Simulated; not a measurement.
# OC2NH5, r2SCANh: a self-consistent calculation at fixed positions

Program: an electronic-structure code (development build), plane waves with its own PAW datasets. The system is an isolated atom, molecule or cluster in a periodic box.

## Input

Lengths are in Å, energies in eV and positions fractional. Keys for the starting density, mixing and convergence are left out.

```yaml
crystal:
  lattice:
    - [12.018316, 0.0, 0.0]
    - [0.0, 11.230055, 0.0]
    - [0.0, 0.0, 11.136572]
  atoms:
    - { symbol: O, position: [0.540093064, 0.555018423, 0.525791776] }
    - { symbol: C, position: [0.554517754, 0.588486098, 0.40571264], spin: 1.0 }
    - { symbol: "N", position: [0.432750019, 0.508762325, 0.536597236] }
    - { symbol: C, position: [0.433081289, 0.380042402, 0.529356374], spin: 1.0 }
    - { symbol: H, position: [0.641875229, 0.61389434, 0.388682084] }
    - { symbol: H, position: [0.496542494, 0.64778553, 0.382114081] }
    - { symbol: H, position: [0.415724517, 0.53915148, 0.617885919] }
    - { symbol: H, position: [0.485158502, 0.35221447, 0.602912681] }
    - { symbol: H, position: [0.358124771, 0.355241024, 0.551129549] }
kpoints:
  mp_grid: { grid: [1, 1, 1], shift: [0, 0, 0] }
magnetization:
  spin_polarized: true
scf:
  occupations: { method: fermi_dirac }
hamiltonian:
  pseudopotentials: { kind: paw }
  xc: r2scanh
basis:
  ecutwfc: 500
```

## Result

- Free energy: -1529.5660 eV per cell, -169.9518 eV per atom (its zero depends on the PAW datasets)
- Valence electrons: 24
- k-points at the start of the run: 1
- Spin: collinear
- Total spin moment of the cell: about 2.0 μB

Electrons near each atom are the smooth valence density's integral over a sphere (radii in Å: O 0.95, C 1.06, N 1.02, H 0.66). The spheres may overlap, only waves up to 11 Å⁻¹ are summed, and the values aren't ionic charges. The spin moments are the program's own, from other spheres that don't overlap.

| Atom | Electrons | Spin moment, μB |
|---|---|---|
| O 1 | 5.99 | 0.10 |
| C 2 | 4.53 | 0.14 |
| N 3 | 5.60 | 0.02 |
| C 4 | 4.49 | 0.13 |
| H 5 | 0.86 | 0.00 |
| H 6 | 1.01 | 0.01 |
| H 7 | 1.02 | 0.02 |
| H 8 | 0.90 | 0.01 |
| H 9 | 1.05 | 0.00 |

Long-wave Fourier components of the smooth valence density, as its integral over the cell times exp(-iG·r), in electrons:

| h k l | d, Å | Re | Im |
|---|---|---|---|
| 1 0 0 | 12.018 | -21.3 | -1.34 |
| 0 1 0 | 11.230 | -19.8 | 1.74 |
| 0 0 1 | 11.137 | -21.3 | 0.76 |
| 1 1 0 | 8.205 | 14.7 | -0.74 |
| 1 -1 0 | 8.205 | 20.7 | 2.75 |
| 1 0 1 | 8.169 | 21.1 | 0.74 |
| 1 0 -1 | 8.169 | 16.9 | 2.20 |
| 0 1 1 | 7.908 | 20.3 | -2.06 |
| 0 1 -1 | 7.908 | 15.2 | -0.33 |
| 1 1 1 | 6.606 | -17.0 | 1.23 |
| 1 1 -1 | 6.606 | -9.35 | -0.89 |
| 1 -1 1 | 6.606 | -18.0 | -1.77 |
| 1 -1 -1 | 6.606 | -19.0 | -2.95 |
| 2 0 0 | 6.009 | 14.6 | 1.93 |

This state isn't known to be the ground state.
